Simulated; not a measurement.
# Zn2HO4, ωPBEh: a self-consistent calculation at fixed positions

Program: an electronic-structure code (development build), plane waves with its own PAW datasets. The cell is a known structure type with other elements put in, at an estimated volume. It was generated, and needn't be a real material.

## Input

Lengths are in Å, energies in eV and positions fractional. Keys for the starting density, mixing and convergence are left out.

```yaml
crystal:
  lattice:
    - [0.0, 3.349756, 0.0]
    - [3.349756, 0.0, 0.0]
    - [1.674878, 1.674878, -5.080606]
  atoms:
    - { symbol: Zn, position: [0.35, 0.35, 0.3] }
    - { symbol: Zn, position: [0.65, 0.65, 0.7] }
    - { symbol: H, position: [0.0, 0.0, 0.0] }
    - { symbol: O, position: [0.75, 0.25, 0.5] }
    - { symbol: O, position: [0.25, 0.75, 0.5] }
    - { symbol: O, position: [0.5, 0.0, 0.0] }
    - { symbol: O, position: [0.0, 0.5, 0.0] }
kpoints:
  mp_grid: { grid: [4, 4, 2], shift: [0, 0, 0] }
magnetization:
  spin_polarized: false
scf:
  occupations: { method: fermi_dirac }
hamiltonian:
  pseudopotentials: { kind: paw }
  xc: wpbeh
basis:
  ecutwfc: 420
```

## Result

The hybrid ran on the mesh above. Its free energy and density were then corrected to a 6×6×4 mesh, by adding the change that a PBE run showed between the two meshes.

- Free energy: -8912.6002 eV per cell, -1273.2286 eV per atom (its zero depends on the PAW datasets)
- Valence electrons: 49
- k-points at the start of the run: 14
- Spin: not polarised

Electrons near each atom are the smooth valence density's integral over a sphere (radii in Å: Zn 1.40, H 0.66, O 0.95). The spheres may overlap, only waves up to 11 Å⁻¹ are summed, and the values aren't ionic charges.

| Atom | Electrons |
|---|---|
| Zn 1 | 12.06 |
| Zn 2 | 12.06 |
| H 3 | 0.39 |
| O 4 | 5.67 |
| O 5 | 5.67 |
| O 6 | 5.47 |
| O 7 | 5.47 |

Long-wave Fourier components of the smooth valence density, as its integral over the cell times exp(-iG·r), in electrons:

| h k l | d, Å | Re | Im |
|---|---|---|---|
| 0 0 1 | 5.081 | -5.69 | 0.00 |
| 0 1 0 | 3.181 | -9.65 | 0.00 |
| 0 1 1 | 3.181 | -9.65 | 0.00 |
| 1 0 0 | 3.181 | -9.65 | 0.00 |
| 1 0 1 | 3.181 | -9.65 | 0.00 |
| 0 0 2 | 2.540 | 3.38 | 0.00 |
| 0 1 2 | 2.382 | 14.4 | 0.00 |
| 0 1 -1 | 2.382 | 14.4 | 0.00 |
| 1 0 2 | 2.382 | 14.4 | 0.00 |
| 1 0 -1 | 2.382 | 14.4 | 0.00 |
| 1 1 1 | 2.369 | 0.20 | 0.00 |
| 1 -1 0 | 2.369 | 0.20 | 0.00 |
| 1 1 0 | 2.147 | -3.87 | 0.00 |
| 1 1 2 | 2.147 | -3.87 | 0.00 |

This state isn't known to be the ground state.
